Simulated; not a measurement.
# Br8Pa2, PBE with spin-orbit coupling: a self-consistent calculation at fixed positions

Program: an electronic-structure code (development build), plane waves with its own PAW datasets. The cell is strained, with displaced atoms. It was generated, and needn't be a real material.

## Input

Lengths are in Å, energies in eV and positions fractional. Keys for the starting density, mixing and convergence are left out.

```yaml
crystal:
  lattice:
    - [-4.361799, 4.457159, 3.948601]
    - [4.332937, -4.450963, 3.909724]
    - [4.399232, 4.488396, -3.94173]
  atoms:
    - { symbol: Br, position: [0.357083, 0.784963, 0.569679] }
    - { symbol: Br, position: [0.814503, 0.764069, 0.454365] }
    - { symbol: Br, position: [0.743479, 0.792517, 0.948071] }
    - { symbol: Br, position: [0.782386, 0.349358, 0.046556] }
    - { symbol: Br, position: [0.64607, 0.210826, 0.447799] }
    - { symbol: Br, position: [0.182018, 0.644123, 0.94299] }
    - { symbol: Br, position: [0.256242, 0.195929, 0.063152] }
    - { symbol: Br, position: [0.201611, 0.258382, 0.573055] }
    - { symbol: Pa, position: [0.121324, 0.866362, 0.245752] }
    - { symbol: Pa, position: [0.87943, 0.103872, 0.73707] }
kpoints:
  mp_grid: { grid: [3, 3, 3], shift: [0.5, 0.0, 0.0] }
magnetization:
  noncollinear: true
  spin_orbit: true
scf:
  occupations: { method: fermi_dirac }
hamiltonian:
  pseudopotentials: { kind: paw_fr }
  xc: pbe
basis:
  ecutwfc: 420
```

## Result

- Free energy: -49735.5080 eV per cell, -4973.5508 eV per atom (its zero depends on the PAW datasets)
- Energy extrapolated to zero smearing: -49735.2695 eV per cell
- Valence electrons: 82
- k-points at the start of the run: 14
- Spin: spinor wavefunctions, with every site's spin moment under 0.01 μB

Electrons near each atom are the smooth valence density's integral over a sphere (radii in Å: Br 1.40, Pa 1.40). The spheres may overlap, only waves up to 11 Å⁻¹ are summed, and the values aren't ionic charges.

| Atom | Electrons |
|---|---|
| Br 1 | 6.09 |
| Br 2 | 6.29 |
| Br 3 | 6.14 |
| Br 4 | 6.11 |
| Br 5 | 6.10 |
| Br 6 | 6.19 |
| Br 7 | 6.14 |
| Br 8 | 6.15 |
| Pa 9 | 9.66 |
| Pa 10 | 9.72 |

Long-wave Fourier components of the smooth valence density, as its integral over the cell times exp(-iG·r), in electrons:

| h k l | d, Å | Re | Im |
|---|---|---|---|
| 0 0 1 | 6.275 | -0.18 | 1.46 |
| 1 -1 0 | 6.222 | 1.54 | -1.03 |
| 1 0 0 | 5.908 | 13.8 | 0.23 |
| 0 1 -1 | 5.899 | -12.5 | 0.06 |
| 1 0 -1 | 5.862 | 11.8 | -0.64 |
| 0 1 0 | 5.820 | 13.2 | 1.22 |
| 1 -1 1 | 4.473 | -20.4 | -0.93 |
| 1 -1 -1 | 4.366 | 19.0 | -3.32 |
| 1 1 -1 | 3.929 | -1.47 | -0.47 |
| 0 1 -2 | 3.564 | -0.73 | 0.95 |
| 1 0 1 | 3.558 | -0.50 | -0.16 |
| 2 -1 0 | 3.548 | 1.01 | 0.51 |
| 1 -2 1 | 3.535 | -2.92 | 1.42 |
| 1 0 -2 | 3.528 | 0.39 | 2.16 |

A later search on this cell and these settings reached a state 8.9 meV per atom lower, so the state above isn't the ground state.
